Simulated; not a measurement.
# F6NaMnCs2, a composed functional: a self-consistent calculation at fixed positions

Program: an electronic-structure code (development build), plane waves with its own PAW datasets. The cell is strained, with displaced atoms. It was generated, and needn't be a real material.

## Input

Lengths are in Å, energies in eV and positions fractional. Keys for the starting density, mixing and convergence are left out.

```yaml
crystal:
  lattice:
    - [0.012063, 4.270546, 4.456083]
    - [4.425721, -0.008284, 4.47643]
    - [4.426197, 4.291368, -0.008759]
  atoms:
    - { symbol: F, position: [0.782693, 0.239382, 0.206717] }
    - { symbol: F, position: [0.217809, 0.79115, 0.170411] }
    - { symbol: F, position: [0.187822, 0.805561, 0.775727] }
    - { symbol: F, position: [0.723758, 0.205292, 0.821485] }
    - { symbol: F, position: [0.272212, 0.208284, 0.784045] }
    - { symbol: F, position: [0.749712, 0.81664, 0.215097] }
    - { symbol: Na, position: [0.517771, 0.52334, 0.476901] }
    - { symbol: Mn, position: [0.990317, 0.043045, 0.969562] }
    - { symbol: Cs, position: [0.240623, 0.26166, 0.238755] }
    - { symbol: Cs, position: [0.70974, 0.755663, 0.734575] }
kpoints:
  mp_grid: { grid: [4, 4, 4], shift: [0.0, 0.5, 0.0] }
magnetization:
  spin_polarized: false
scf:
  occupations: { method: fermi_dirac }
  lower_state_search: "off"
hamiltonian:
  pseudopotentials: { kind: paw }
  xc: { exchange: rpw86, correlation: lda }
basis:
  ecutwfc: 420
```

## Result

- Free energy: -21991.1361 eV per cell, -2199.1136 eV per atom (its zero depends on the PAW datasets)
- Energy extrapolated to zero smearing: -21990.9504 eV per cell
- Valence electrons: 84
- k-points at the start of the run: 32
- Spin: not polarised

Electrons near each atom are the smooth valence density's integral over a sphere (radii in Å: F 0.96, Na 1.40, Mn 1.40, Cs 1.40). The spheres may overlap, only waves up to 11 Å⁻¹ are summed, and the values aren't ionic charges.

| Atom | Electrons |
|---|---|
| F 1 | 6.72 |
| F 2 | 6.74 |
| F 3 | 6.72 |
| F 4 | 6.75 |
| F 5 | 6.70 |
| F 6 | 6.70 |
| Na 7 | 8.22 |
| Mn 8 | 15.28 |
| Cs 9 | 6.71 |
| Cs 10 | 6.72 |

Long-wave Fourier components of the smooth valence density, as its integral over the cell times exp(-iG·r), in electrons:

| h k l | d, Å | Re | Im |
|---|---|---|---|
| 0 0 1 | 5.081 | 16.2 | 1.56 |
| 0 1 0 | 5.080 | 14.8 | -2.89 |
| 1 1 1 | 5.067 | 11.6 | 1.47 |
| 1 0 0 | 5.048 | 6.96 | 1.92 |
| 1 1 0 | 4.471 | 21.3 | -1.93 |
| 0 1 1 | 4.420 | 22.6 | -0.77 |
| 1 0 1 | 4.285 | 23.0 | -0.40 |
| 1 2 1 | 3.147 | 13.2 | 2.48 |
| 1 0 -1 | 3.139 | 12.4 | -0.58 |
| 0 1 -1 | 3.104 | 15.3 | -8.74 |
| 2 1 1 | 3.083 | 12.8 | 0.20 |
| 1 1 2 | 3.081 | 15.1 | -0.66 |
| 1 -1 0 | 3.072 | 12.8 | 0.88 |
| 1 2 0 | 2.688 | 3.70 | 0.22 |

This state isn't known to be the ground state.
